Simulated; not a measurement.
# BaTiO3, PBE0: a self-consistent calculation at fixed positions

Program: an electronic-structure code (development build), plane waves with its own PAW datasets. The cell matches entry 9014273 of the Crystallography Open Database, at 1.002 times its volume per atom.

## Input

Lengths are in Å, energies in eV and positions fractional. Keys for the starting density, mixing and convergence are left out.

```yaml
crystal:
  lattice:
    - [3.98902396, 0.0, 0.0]
    - [0.0, 3.98902396, 0.0]
    - [0.0, 0.0, 4.0290543]
  atoms:
    - { symbol: Ba, position: [0.0, 0.0, 0.0], spin: 0.0 }
    - { symbol: Ti, position: [0.5, 0.5, 0.265], spin: 1.0 }
    - { symbol: O, position: [0.5, 0.5, 0.977], spin: 0.0 }
    - { symbol: O, position: [0.5, 0.0, 0.236], spin: 0.0 }
    - { symbol: O, position: [0.0, 0.5, 0.236], spin: 0.0 }
kpoints:
  mp_grid: { grid: [3, 3, 3], shift: [0, 0, 0] }
magnetization:
  spin_polarized: true
scf:
  occupations: { method: fermi_dirac }
hamiltonian:
  pseudopotentials: { kind: paw }
  xc: pbe0
basis:
  ecutwfc: 420
```

## Result

The hybrid ran on the mesh above. Its free energy and density were then corrected to a 5×5×5 mesh, by adding the change that a PBE run showed between the two meshes.

- Free energy: -10145.8324 eV per cell, -2029.1665 eV per atom (its zero depends on the PAW datasets)
- Valence electrons: 40
- k-points at the start of the run: 6
- Spin: collinear, with every site's spin moment under 0.01 μB

Electrons near each atom are the smooth valence density's integral over a sphere (radii in Å: Ba 1.40, Ti 1.40, O 0.95). The spheres may overlap, only waves up to 11 Å⁻¹ are summed, and the values aren't ionic charges.

| Atom | Electrons |
|---|---|
| Ba 1 | 7.96 |
| Ti 2 | 15.44 |
| O 3 | 7.36 |
| O 4 | 5.93 |
| O 5 | 5.93 |

Long-wave Fourier components of the smooth valence density, as its integral over the cell times exp(-iG·r), in electrons:

| h k l | d, Å | Re | Im |
|---|---|---|---|
| 0 0 1 | 4.029 | 10.5 | -18.6 |
| 0 1 0 | 3.989 | -8.48 | 0.00 |
| 1 0 0 | 3.989 | -8.48 | 0.00 |
| 0 1 1 | 2.835 | -0.39 | 6.49 |
| 0 1 -1 | 2.835 | -0.39 | -6.49 |
| 1 0 1 | 2.835 | -0.39 | 6.49 |
| 1 0 -1 | 2.835 | -0.39 | -6.49 |
| 1 1 0 | 2.821 | 5.59 | 0.00 |
| 1 -1 0 | 2.821 | 5.59 | 0.00 |
| 1 1 1 | 2.311 | 4.19 | 2.09 |
| 1 1 -1 | 2.311 | 4.19 | -2.09 |
| 1 -1 1 | 2.311 | 4.19 | 2.09 |
| 1 -1 -1 | 2.311 | 4.19 | -2.09 |
| 0 0 2 | 2.014 | -6.87 | 0.94 |

This state isn't known to be the ground state. A hybrid can settle in a wrong state on a partly filled d or f shell, so these values are doubtful.
